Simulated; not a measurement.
# HfPt3, PBE with spin-orbit coupling: a self-consistent calculation at fixed positions

Program: an electronic-structure code (development build), plane waves with its own PAW datasets. The cell is a known structure type with other elements put in, then strained and with its atoms displaced. It was generated, and needn't be a real material.

## Input

Lengths are in Å, energies in eV and positions fractional. Keys for the starting density, mixing and convergence are left out.

```yaml
crystal:
  lattice:
    - [3.950575, -0.067889, 0.04328]
    - [-0.067889, 3.861034, -0.099479]
    - [0.04328, -0.099479, 3.887358]
  atoms:
    - { symbol: Hf, position: [0.034417, 0.01339, 0.993792] }
    - { symbol: Pt, position: [0.975733, 0.466794, 0.482205] }
    - { symbol: Pt, position: [0.501582, 0.964069, 0.520757] }
    - { symbol: Pt, position: [0.485813, 0.502482, 0.964406] }
kpoints:
  mp_grid: { grid: [5, 5, 5], shift: [0.5, 0.0, 0.5] }
magnetization:
  noncollinear: true
  spin_orbit: true
scf:
  occupations: { method: fermi_dirac, width: 0.1059 }
hamiltonian:
  pseudopotentials: { kind: paw_fr }
  xc: pbe
basis:
  ecutwfc: 420
```

## Result

- Free energy: -53415.7013 eV per cell, -13353.9253 eV per atom (its zero depends on the PAW datasets)
- Energy extrapolated to zero smearing: -53415.6932 eV per cell
- Valence electrons: 80
- k-points at the start of the run: 63
- Spin: spinor wavefunctions, with every site's spin moment under 0.01 μB

Electrons near each atom are the smooth valence density's integral over a sphere (radii in Å: Hf 1.40, Pt 1.40). The spheres may overlap, only waves up to 11 Å⁻¹ are summed, and the values aren't ionic charges.

| Atom | Electrons |
|---|---|
| Hf 1 | 24.45 |
| Pt 2 | 17.38 |
| Pt 3 | 17.42 |
| Pt 4 | 17.43 |

Long-wave Fourier components of the smooth valence density, as its integral over the cell times exp(-iG·r), in electrons:

| h k l | d, Å | Re | Im |
|---|---|---|---|
| 1 0 0 | 3.948 | 6.34 | -3.42 |
| 0 0 1 | 3.883 | 6.75 | 3.94 |
| 0 1 0 | 3.856 | 6.78 | -1.29 |
| 0 1 -1 | 2.808 | 7.20 | -2.23 |
| 1 -1 0 | 2.806 | 6.53 | 1.84 |
| 1 0 1 | 2.798 | 6.92 | -10.1 |
| 1 0 -1 | 2.740 | 5.88 | -2.02 |
| 1 1 0 | 2.713 | 6.48 | -9.67 |
| 0 1 1 | 2.669 | 6.08 | -0.55 |
| 1 -1 1 | 2.333 | 37.5 | -1.16 |
| 1 1 -1 | 2.247 | 35.1 | -1.21 |
| 1 -1 -1 | 2.221 | 35.7 | -5.24 |
| 1 1 1 | 2.202 | 34.1 | 2.73 |
| 2 0 0 | 1.974 | 29.0 | -2.14 |

This state isn't known to be the ground state.
